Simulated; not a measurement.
# W4Al4B4, PBE: a self-consistent calculation at fixed positions

Program: an electronic-structure code (development build), plane waves with its own PAW datasets. The cell is a slab in vacuum. It was generated, and needn't be a real material.

## Input

Lengths are in Å, energies in eV and positions fractional. Keys for the starting density, mixing and convergence are left out.

```yaml
crystal:
  lattice:
    - [7.22984, 0.0, 0.0]
    - [0.003141, 3.142022, 0.0]
    - [0.0, 0.0, 16.293341]
  atoms:
    - { symbol: W, position: [0.249504, 0.756055, 0.138221] }
    - { symbol: W, position: [0.354876, 0.751171, 0.331666] }
    - { symbol: W, position: [0.905164, 0.239755, 0.171029] }
    - { symbol: W, position: [0.010715, 0.25257, 0.366027] }
    - { symbol: Al, position: [0.405908, 0.245232, 0.019057] }
    - { symbol: Al, position: [0.502431, 0.246293, 0.216639] }
    - { symbol: Al, position: [0.653948, 0.745762, 0.098359] }
    - { symbol: Al, position: [0.754495, 0.744479, 0.290204] }
    - { symbol: B, position: [0.09576, 0.250069, 0.050615] }
    - { symbol: B, position: [0.195916, 0.247351, 0.246596] }
    - { symbol: B, position: [0.961697, 0.747402, 0.06583] }
    - { symbol: B, position: [0.066547, 0.743046, 0.258082] }
kpoints:
  mp_grid: { grid: [3, 6, 1], shift: [0.5, 0.5, 0.0] }
magnetization:
  spin_polarized: false
scf:
  occupations: { method: fermi_dirac, width: 0.0394 }
  lower_state_search: "off"
hamiltonian:
  pseudopotentials: { kind: paw }
  xc: pbe
basis:
  ecutwfc: 420
```

## Result

- Free energy: -44306.3625 eV per cell, -3692.1969 eV per atom (its zero depends on the PAW datasets)
- Energy extrapolated to zero smearing: -44306.3330 eV per cell
- Valence electrons: 80
- k-points at the start of the run: 9
- Spin: not polarised

Electrons near each atom are the smooth valence density's integral over a sphere (radii in Å: W 1.40, Al 1.40, B 1.15). The spheres may overlap, only waves up to 11 Å⁻¹ are summed, and the values aren't ionic charges.

| Atom | Electrons |
|---|---|
| W 1 | 12.63 |
| W 2 | 12.27 |
| W 3 | 12.64 |
| W 4 | 12.24 |
| Al 5 | 2.06 |
| Al 6 | 2.55 |
| Al 7 | 2.30 |
| Al 8 | 2.37 |
| B 9 | 2.89 |
| B 10 | 3.26 |
| B 11 | 2.92 |
| B 12 | 3.24 |

Long-wave Fourier components of the smooth valence density, as its integral over the cell times exp(-iG·r), in electrons:

| h k l | d, Å | Re | Im |
|---|---|---|---|
| 0 0 1 | 16.293 | 9.90 | -59.9 |
| 0 0 2 | 8.147 | -19.7 | -5.79 |
| 1 0 0 | 7.230 | 17.6 | -17.4 |
| 1 0 1 | 6.609 | -11.4 | -13.5 |
| 1 0 -1 | 6.609 | 14.2 | 12.8 |
| 0 0 3 | 5.431 | 3.27 | -9.90 |
| 1 0 2 | 5.407 | -0.32 | 0.44 |
| 1 0 -2 | 5.407 | -5.14 | 6.51 |
| 1 0 3 | 4.342 | -8.00 | -12.0 |
| 1 0 -3 | 4.342 | -0.47 | -0.13 |
| 0 0 4 | 4.073 | -21.0 | -4.46 |
| 2 0 0 | 3.615 | 2.82 | 12.0 |
| 1 0 4 | 3.549 | -15.0 | 12.8 |
| 1 0 -4 | 3.549 | 0.07 | 0.82 |

This state isn't known to be the ground state.
